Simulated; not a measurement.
# BiSe8HgAgCd, a composed functional: a self-consistent calculation at fixed positions

Program: an electronic-structure code (development build), plane waves with its own PAW datasets. The cell is a crystal's, with a point defect. It was generated, and needn't be a real material.

## Input

Lengths are in Å, energies in eV and positions fractional. Keys for the starting density, mixing and convergence are left out.

```yaml
crystal:
  lattice:
    - [-0.017069, 6.755608, -0.019895]
    - [6.767013, -0.017069, -0.013463]
    - [3.390671, 3.392469, -7.867626]
  atoms:
    - { symbol: Bi, position: [0.501984, 0.498384, 0.99584] }
    - { symbol: Se, position: [0.210056, 0.311957, 0.847528] }
    - { symbol: Se, position: [0.685688, 0.058385, 0.140427] }
    - { symbol: Se, position: [0.949903, 0.826097, 0.853326] }
    - { symbol: Se, position: [0.17933, 0.812743, 0.149091] }
    - { symbol: Hg, position: [0.007823, 0.005617, 0.005677] }
    - { symbol: Se, position: [0.79421, 0.398539, 0.662961] }
    - { symbol: Se, position: [0.600907, 0.451547, 0.335165] }
    - { symbol: Se, position: [0.559056, 0.92668, 0.658773] }
    - { symbol: Se, position: [0.048193, 0.205249, 0.343718] }
    - { symbol: Ag, position: [0.255948, 0.752937, 0.504686] }
    - { symbol: Cd, position: [0.74556, 0.254035, 0.503287] }
kpoints:
  mp_grid: { grid: [3, 3, 3], shift: [0.5, 0.0, 0.0] }
magnetization:
  spin_polarized: false
scf:
  occupations: { method: fermi_dirac }
  lower_state_search: "off"
hamiltonian:
  pseudopotentials: { kind: paw }
  xc:
    exchange: { pbe: { weight: 1.0, kappa: 0.629, mu: 0.1945 } }
    correlation: pbe
basis:
  ecutwfc: 420
```

## Result

- Free energy: -85524.9334 eV per cell, -7127.0778 eV per atom (its zero depends on the PAW datasets)
- Energy extrapolated to zero smearing: -85524.6917 eV per cell
- Valence electrons: 202
- k-points at the start of the run: 14
- Spin: not polarised

Electrons near each atom are the smooth valence density's integral over a sphere (radii in Å: Bi 1.40, Se 1.40, Hg 1.40, Ag 1.40, Cd 1.40). The spheres may overlap, only waves up to 11 Å⁻¹ are summed, and the values aren't ionic charges.

| Atom | Electrons |
|---|---|
| Bi 1 | 12.45 |
| Se 2 | 15.20 |
| Se 3 | 15.10 |
| Se 4 | 14.93 |
| Se 5 | 15.13 |
| Hg 6 | 19.65 |
| Se 7 | 15.06 |
| Se 8 | 15.02 |
| Se 9 | 14.98 |
| Se 10 | 15.06 |
| Ag 11 | 17.65 |
| Cd 12 | 19.98 |

Long-wave Fourier components of the smooth valence density, as its integral over the cell times exp(-iG·r), in electrons:

| h k l | d, Å | Re | Im |
|---|---|---|---|
| 0 0 1 | 7.851 | -0.53 | 1.19 |
| 0 1 1 | 6.223 | 15.8 | 10.2 |
| 1 0 1 | 6.219 | 15.4 | -15.3 |
| 0 1 0 | 6.205 | 16.7 | -14.4 |
| 1 0 0 | 6.192 | 14.5 | 14.3 |
| 1 -1 0 | 4.793 | -7.64 | -0.71 |
| 1 1 1 | 4.769 | -9.93 | -2.61 |
| 1 0 2 | 4.149 | 22.6 | 17.5 |
| 0 1 2 | 4.148 | 26.0 | -21.0 |
| 0 1 -1 | 4.132 | 25.1 | 18.7 |
| 1 0 -1 | 4.126 | 22.5 | -18.7 |
| 1 -1 1 | 4.093 | 57.6 | -2.37 |
| 1 1 2 | 4.088 | 56.0 | -1.60 |
| 1 -1 -1 | 4.088 | 59.5 | -2.50 |

This state isn't known to be the ground state.
